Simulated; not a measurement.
# Yb3Li3Sb3, PBE +U: a self-consistent calculation at fixed positions

Program: an electronic-structure code (development build), plane waves with its own PAW datasets. The cell is a known structure type with other elements put in, at an estimated volume. It was generated, and needn't be a real material.

## Input

Lengths are in Å, energies in eV and positions fractional. Keys for the starting density, mixing and convergence are left out.

```yaml
crystal:
  lattice:
    - [2.41908163, 4.18996993, 0.0]
    - [-2.41908163, 4.18996993, 0.0]
    - [0.0, 0.0, 10.74371352]
  atoms:
    - { symbol: Yb, position: [0.0, 0.0, 0.3334] }
    - { symbol: Yb, position: [0.0, 0.0, 0.6666] }
    - { symbol: Yb, position: [0.0, 0.0, 0.0] }
    - { symbol: Li, position: [0.3333, 0.3334, 0.196] }
    - { symbol: Li, position: [0.3334, 0.3333, 0.804] }
    - { symbol: Li, position: [0.6667, 0.6666, 0.5] }
    - { symbol: Sb, position: [0.6667, 0.6666, 0.1544] }
    - { symbol: Sb, position: [0.6666, 0.6667, 0.8456] }
    - { symbol: Sb, position: [0.3333, 0.3334, 0.5] }
kpoints:
  mp_grid: { grid: [4, 4, 2], shift: [0.0, 0.0, 0.5] }
magnetization:
  spin_polarized: true
scf:
  occupations: { method: fermi_dirac }
hamiltonian:
  pseudopotentials: { kind: paw }
  xc: pbe
  hubbard:
    projectors: all-electron-ortho-atomic
    sites: [{ species: Yb, l: f, u_eff: 5.18 }]
basis:
  ecutwfc: 420
```

## Result

- Free energy: -61458.6030 eV per cell, -6828.7337 eV per atom (its zero depends on the PAW datasets)
- Energy extrapolated to zero smearing: -61458.5562 eV per cell
- Valence electrons: 126
- k-points at the start of the run: 16
- Spin: collinear, with every site's spin moment under 0.01 μB

Electrons near each atom are the smooth valence density's integral over a sphere (radii in Å: Yb 1.40, Li 1.40, Sb 1.40). The spheres may overlap, only waves up to 11 Å⁻¹ are summed, and the values aren't ionic charges.

| Atom | Electrons |
|---|---|
| Yb 1 | 22.09 |
| Yb 2 | 22.09 |
| Yb 3 | 22.11 |
| Li 4 | 2.71 |
| Li 5 | 2.71 |
| Li 6 | 2.72 |
| Sb 7 | 13.21 |
| Sb 8 | 13.21 |
| Sb 9 | 13.22 |

Long-wave Fourier components of the smooth valence density, as its integral over the cell times exp(-iG·r), in electrons:

| h k l | d, Å | Re | Im |
|---|---|---|---|
| 0 0 1 | 10.744 | 0.88 | 0.00 |
| 0 0 2 | 5.372 | 2.10 | 0.00 |
| 0 1 0 | 4.190 | 37.7 | 7.88 |
| 1 0 0 | 4.190 | 37.7 | 7.88 |
| 1 1 0 | 4.190 | 37.8 | -7.88 |
| 0 1 1 | 3.904 | -0.31 | 16.9 |
| 0 1 -1 | 3.904 | -0.31 | 16.8 |
| 1 0 1 | 3.904 | -0.32 | 16.8 |
| 1 0 -1 | 3.904 | -0.32 | 16.9 |
| 1 1 1 | 3.904 | -0.32 | -16.9 |
| 1 1 -1 | 3.904 | -0.32 | -16.9 |
| 0 0 3 | 3.581 | 18.7 | 0.00 |
| 0 1 2 | 3.304 | -0.73 | -10.1 |
| 0 1 -2 | 3.304 | -0.73 | -10.1 |

This state isn't known to be the ground state.
